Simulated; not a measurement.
# Ru4Se8, PBE: a self-consistent calculation at fixed positions

Program: an electronic-structure code (development build), plane waves with its own PAW datasets. The cell is disordered. It was generated, and needn't be a real material.

## Input

Lengths are in Å, energies in eV and positions fractional. Keys for the starting density, mixing and convergence are left out.

```yaml
crystal:
  lattice:
    - [5.58335, 0.299966, -0.566387]
    - [0.701825, 6.761612, -0.736295]
    - [-0.654215, 0.572542, 5.950064]
  atoms:
    - { symbol: Ru, position: [0.719144, 0.532001, 0.050307] }
    - { symbol: Ru, position: [0.204306, 0.931942, 0.973981] }
    - { symbol: Ru, position: [0.623771, 0.134866, 0.012495] }
    - { symbol: Ru, position: [0.031393, 0.657617, 0.636476] }
    - { symbol: Se, position: [0.563709, 0.821881, 0.73395] }
    - { symbol: Se, position: [0.820327, 0.121265, 0.636226] }
    - { symbol: Se, position: [0.132583, 0.963734, 0.407043] }
    - { symbol: Se, position: [0.396049, 0.225937, 0.378775] }
    - { symbol: Se, position: [0.171769, 0.620037, 0.229626] }
    - { symbol: Se, position: [0.604066, 0.526649, 0.468447] }
    - { symbol: Se, position: [0.633096, 0.874176, 0.340815] }
    - { symbol: Se, position: [0.150479, 0.331255, 0.957569] }
kpoints:
  mp_grid: { grid: [4, 3, 3], shift: [0.5, 0.0, 0.5] }
magnetization:
  spin_polarized: false
scf:
  occupations: { method: fermi_dirac }
  lower_state_search: "off"
hamiltonian:
  pseudopotentials: { kind: paw }
  xc: pbe
basis:
  ecutwfc: 420
```

## Result

- Free energy: -67256.2216 eV per cell, -5604.6851 eV per atom (its zero depends on the PAW datasets)
- Energy extrapolated to zero smearing: -67256.0096 eV per cell
- Valence electrons: 192
- k-points at the start of the run: 18
- Spin: not polarised

Electrons near each atom are the smooth valence density's integral over a sphere (radii in Å: Ru 1.40, Se 1.40). The spheres may overlap, only waves up to 11 Å⁻¹ are summed, and the values aren't ionic charges.

| Atom | Electrons |
|---|---|
| Ru 1 | 14.81 |
| Ru 2 | 14.91 |
| Ru 3 | 14.89 |
| Ru 4 | 14.85 |
| Se 5 | 15.12 |
| Se 6 | 15.08 |
| Se 7 | 15.12 |
| Se 8 | 15.17 |
| Se 9 | 15.12 |
| Se 10 | 15.17 |
| Se 11 | 15.20 |
| Se 12 | 14.99 |

Long-wave Fourier components of the smooth valence density, as its integral over the cell times exp(-iG·r), in electrons:

| h k l | d, Å | Re | Im |
|---|---|---|---|
| 0 1 0 | 6.743 | 12.1 | 12.0 |
| 0 0 1 | 5.888 | -7.30 | -10.5 |
| 1 0 0 | 5.428 | -9.34 | 1.67 |
| 1 1 0 | 4.615 | -6.03 | 2.03 |
| 1 0 -1 | 4.465 | 20.5 | -20.2 |
| 0 1 1 | 4.458 | -6.96 | -7.23 |
| 0 1 -1 | 4.412 | -5.44 | -20.9 |
| 1 1 -1 | 3.962 | -19.2 | -9.26 |
| 1 -1 0 | 3.925 | -4.38 | -7.30 |
| 1 0 1 | 3.642 | -9.30 | 1.42 |
| 1 -1 -1 | 3.522 | 1.81 | 8.74 |
| 1 1 1 | 3.373 | -2.45 | -7.68 |
| 0 2 0 | 3.372 | 9.34 | -11.1 |
| 1 2 0 | 3.102 | 23.6 | -0.23 |

This state isn't known to be the ground state.
